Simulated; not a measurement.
# Mn4S4, a composed functional: a self-consistent calculation at fixed positions

Program: an electronic-structure code (development build), plane waves with its own PAW datasets. The cell is strained, with displaced atoms. It was generated, and needn't be a real material.

## Input

Lengths are in Å, energies in eV and positions fractional. Keys for the starting density, mixing and convergence are left out.

```yaml
crystal:
  lattice:
    - [6.045762, 3.49256, 0.010303]
    - [-2.013271, 3.489126, 0.000238]
    - [4.037657, 0.006863, 6.539739]
  atoms:
    - { symbol: Mn, position: [0.134406, 0.511631, 0.007647], spin: 4.5 }
    - { symbol: Mn, position: [0.661697, 0.966086, 0.982994], spin: 4.5 }
    - { symbol: Mn, position: [0.109725, 0.182624, 0.496158], spin: 4.5 }
    - { symbol: Mn, position: [0.612887, 0.772146, 0.494132], spin: 4.5 }
    - { symbol: S, position: [0.487483, 0.212823, 0.387561], spin: 0.0 }
    - { symbol: S, position: [0.048853, 0.677509, 0.354606], spin: 0.0 }
    - { symbol: S, position: [0.406281, 0.974116, 0.848267], spin: 0.0 }
    - { symbol: S, position: [0.865125, 0.457989, 0.92902], spin: 0.0 }
kpoints:
  mp_grid: { grid: [3, 5, 3], shift: [0.0, 0.0, 0.0] }
magnetization:
  spin_polarized: true
scf:
  occupations: { method: methfessel_paxton, width: 0.0168 }
hamiltonian:
  pseudopotentials: { kind: paw }
  xc:
    exchange: { pbe: { weight: 1.0, kappa: 1.069, mu: 0.101 } }
    correlation: pbe
basis:
  ecutwfc: 420
```

## Result

- Free energy: -18938.0395 eV per cell, -2367.2549 eV per atom (its zero depends on the PAW datasets)
- Energy extrapolated to zero smearing: -18938.0395 eV per cell
- Valence electrons: 84
- k-points at the start of the run: 23
- Spin: collinear
- Total spin moment of the cell: about 0.0 μB

Electrons near each atom are the smooth valence density's integral over a sphere (radii in Å: Mn 1.40, S 1.32). The spheres may overlap, only waves up to 11 Å⁻¹ are summed, and the values aren't ionic charges. The spin moments are the program's own, from other spheres that don't overlap.

| Atom | Electrons | Spin moment, μB |
|---|---|---|
| Mn 1 | 14.16 | -3.78 |
| Mn 2 | 14.05 | 3.93 |
| Mn 3 | 14.11 | 3.80 |
| Mn 4 | 14.01 | -3.98 |
| S 5 | 5.35 | 0.01 |
| S 6 | 5.45 | 0.02 |
| S 7 | 5.36 | -0.05 |
| S 8 | 5.46 | 0.02 |

Long-wave Fourier components of the smooth valence density, as its integral over the cell times exp(-iG·r), in electrons:

| h k l | d, Å | Re | Im |
|---|---|---|---|
| 0 0 1 | 6.535 | 0.49 | -1.03 |
| 1 0 1 | 6.166 | 0.79 | 0.55 |
| 1 0 0 | 6.151 | 0.88 | 0.61 |
| 0 1 0 | 3.850 | 5.49 | 3.60 |
| 0 1 -1 | 3.849 | -7.67 | -1.18 |
| 1 0 2 | 3.701 | 0.92 | 0.33 |
| 1 0 -1 | 3.691 | 4.44 | 5.83 |
| 2 0 1 | 3.491 | -19.0 | 2.49 |
| 1 1 0 | 3.490 | -31.2 | -0.01 |
| 1 -1 1 | 3.489 | -32.6 | 3.43 |
| 0 0 2 | 3.267 | 43.4 | 13.7 |
| 2 0 2 | 3.083 | -4.01 | -33.7 |
| 1 1 1 | 3.080 | 1.10 | 24.4 |
| 1 -1 2 | 3.079 | 8.52 | 24.2 |

This state isn't known to be the ground state.
